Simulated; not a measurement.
# Ru3LuSi2, HSE06: a self-consistent calculation at fixed positions

Program: an electronic-structure code (development build), plane waves with its own PAW datasets. The cell is a known structure type with other elements put in, at an estimated volume. It was generated, and needn't be a real material.

## Input

Lengths are in Å, energies in eV and positions fractional. Keys for the starting density, mixing and convergence are left out.

```yaml
crystal:
  lattice:
    - [2.921791, 5.060689, 0.0]
    - [-2.921791, 5.060689, 0.0]
    - [0.0, 0.0, 3.240347]
  atoms:
    - { symbol: Ru, position: [0.5, 0.5, 0.5] }
    - { symbol: Ru, position: [0.5, 0.0, 0.5] }
    - { symbol: Ru, position: [0.0, 0.5, 0.5] }
    - { symbol: Lu, position: [0.0, 0.0, 0.0] }
    - { symbol: Si, position: [0.3333, 0.3334, 0.0] }
    - { symbol: Si, position: [0.6666, 0.6667, 0.0] }
kpoints:
  mp_grid: { grid: [2, 2, 4], shift: [0, 0, 0] }
magnetization:
  spin_polarized: false
scf:
  occupations: { method: fermi_dirac, width: 0.0259 }
hamiltonian:
  pseudopotentials: { kind: paw }
  xc: hse06
basis:
  ecutwfc: 420
```

## Result

The hybrid ran on the mesh above. Its free energy and density were then corrected to a 4×4×6 mesh, by adding the change that a PBE run showed between the two meshes.

- Free energy: -33650.5283 eV per cell, -5608.4214 eV per atom (its zero depends on the PAW datasets)
- Valence electrons: 81
- k-points at the start of the run: 9
- Spin: not polarised

Electrons near each atom are the smooth valence density's integral over a sphere (radii in Å: Ru 1.40, Lu 1.40, Si 1.40). The spheres may overlap, only waves up to 11 Å⁻¹ are summed, and the values aren't ionic charges.

| Atom | Electrons |
|---|---|
| Ru 1 | 15.53 |
| Ru 2 | 15.54 |
| Ru 3 | 15.54 |
| Lu 4 | 22.63 |
| Si 5 | 4.35 |
| Si 6 | 4.35 |

Long-wave Fourier components of the smooth valence density, as the integral over the cell of the density times exp(-iG·r), in electrons:

| h k l | d, Å | Re | Im |
|---|---|---|---|
| 0 1 0 | 5.061 | 5.43 | 0.00 |
| 1 0 0 | 5.061 | 5.43 | 0.00 |
| 1 1 0 | 5.061 | 5.42 | 0.00 |
| 0 0 1 | 3.240 | -10.7 | 0.00 |
| 1 -1 0 | 2.922 | 9.19 | 0.00 |
| 1 2 0 | 2.922 | 9.20 | 0.00 |
| 2 1 0 | 2.922 | 9.20 | 0.00 |
| 0 1 1 | 2.729 | 24.2 | 0.00 |
| 0 1 -1 | 2.729 | 24.2 | 0.00 |
| 1 0 1 | 2.729 | 24.2 | 0.00 |
| 1 0 -1 | 2.729 | 24.2 | 0.00 |
| 1 1 1 | 2.729 | 24.2 | 0.00 |
| 1 1 -1 | 2.729 | 24.2 | 0.00 |
| 0 2 0 | 2.530 | 38.9 | 0.00 |

This state isn't known to be the ground state.
